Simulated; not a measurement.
# Rb2VF6, PBE: a self-consistent calculation at fixed positions

Program: an electronic-structure code (development build), plane waves with its own PAW datasets. The cell is a known structure type with other elements put in, then strained and with its atoms displaced. It was generated, and needn't be a real material.

## Input

Lengths are in Å, energies in eV and positions fractional. Keys for the starting density, mixing and convergence are left out.

```yaml
crystal:
  lattice:
    - [-0.083668, 4.16841, 4.086616]
    - [4.290482, -0.116315, 4.119263]
    - [4.191858, 4.102433, -0.01769]
  atoms:
    - { symbol: Rb, position: [0.245516, 0.238392, 0.23688] }
    - { symbol: Rb, position: [0.74415, 0.756888, 0.736961] }
    - { symbol: V, position: [0.011399, 0.007109, 0.987813] }
    - { symbol: F, position: [0.78695, 0.194066, 0.222485] }
    - { symbol: F, position: [0.205522, 0.806664, 0.197373] }
    - { symbol: F, position: [0.192853, 0.800687, 0.796779] }
    - { symbol: F, position: [0.789084, 0.204932, 0.802607] }
    - { symbol: F, position: [0.195378, 0.2166, 0.805293] }
    - { symbol: F, position: [0.785137, 0.795367, 0.215533] }
kpoints:
  mp_grid: { grid: [4, 4, 4], shift: [0.0, 0.0, 0.5] }
magnetization:
  spin_polarized: false
scf:
  occupations: { method: fermi_dirac }
  lower_state_search: "off"
hamiltonian:
  pseudopotentials: { kind: paw }
  xc: pbe
basis:
  ecutwfc: 420
```

## Result

- Free energy: -14304.8231 eV per cell, -1589.4248 eV per atom (its zero depends on the PAW datasets)
- Energy extrapolated to zero smearing: -14304.6925 eV per cell
- Valence electrons: 73
- k-points at the start of the run: 32
- Spin: not polarised

Electrons near each atom are the smooth valence density's integral over a sphere (radii in Å: Rb 1.40, V 1.40, F 0.96). The spheres may overlap, only waves up to 11 Å⁻¹ are summed, and the values aren't ionic charges.

| Atom | Electrons |
|---|---|
| Rb 1 | 7.47 |
| Rb 2 | 7.46 |
| V 3 | 16.43 |
| F 4 | 6.77 |
| F 5 | 6.82 |
| F 6 | 6.81 |
| F 7 | 6.80 |
| F 8 | 6.87 |
| F 9 | 6.77 |

Long-wave Fourier components of the smooth valence density, as its integral over the cell times exp(-iG·r), in electrons:

| h k l | d, Å | Re | Im |
|---|---|---|---|
| 0 1 0 | 4.936 | 22.7 | -0.62 |
| 1 0 0 | 4.885 | 21.0 | -0.08 |
| 0 0 1 | 4.788 | 21.0 | 0.24 |
| 1 1 1 | 4.760 | 19.7 | -0.59 |
| 0 1 1 | 4.280 | 12.7 | -2.12 |
| 1 0 1 | 4.191 | 13.0 | -1.47 |
| 1 1 0 | 4.112 | 12.4 | -1.16 |
| 1 -1 0 | 3.061 | 9.66 | 0.11 |
| 1 2 1 | 2.970 | 8.55 | 0.33 |
| 1 0 -1 | 2.960 | 8.60 | -3.75 |
| 0 1 -1 | 2.953 | 8.96 | -0.63 |
| 1 1 2 | 2.932 | 8.32 | 1.39 |
| 2 1 1 | 2.917 | 8.07 | 1.15 |
| 0 2 1 | 2.603 | 3.81 | -0.46 |

This state isn't known to be the ground state.
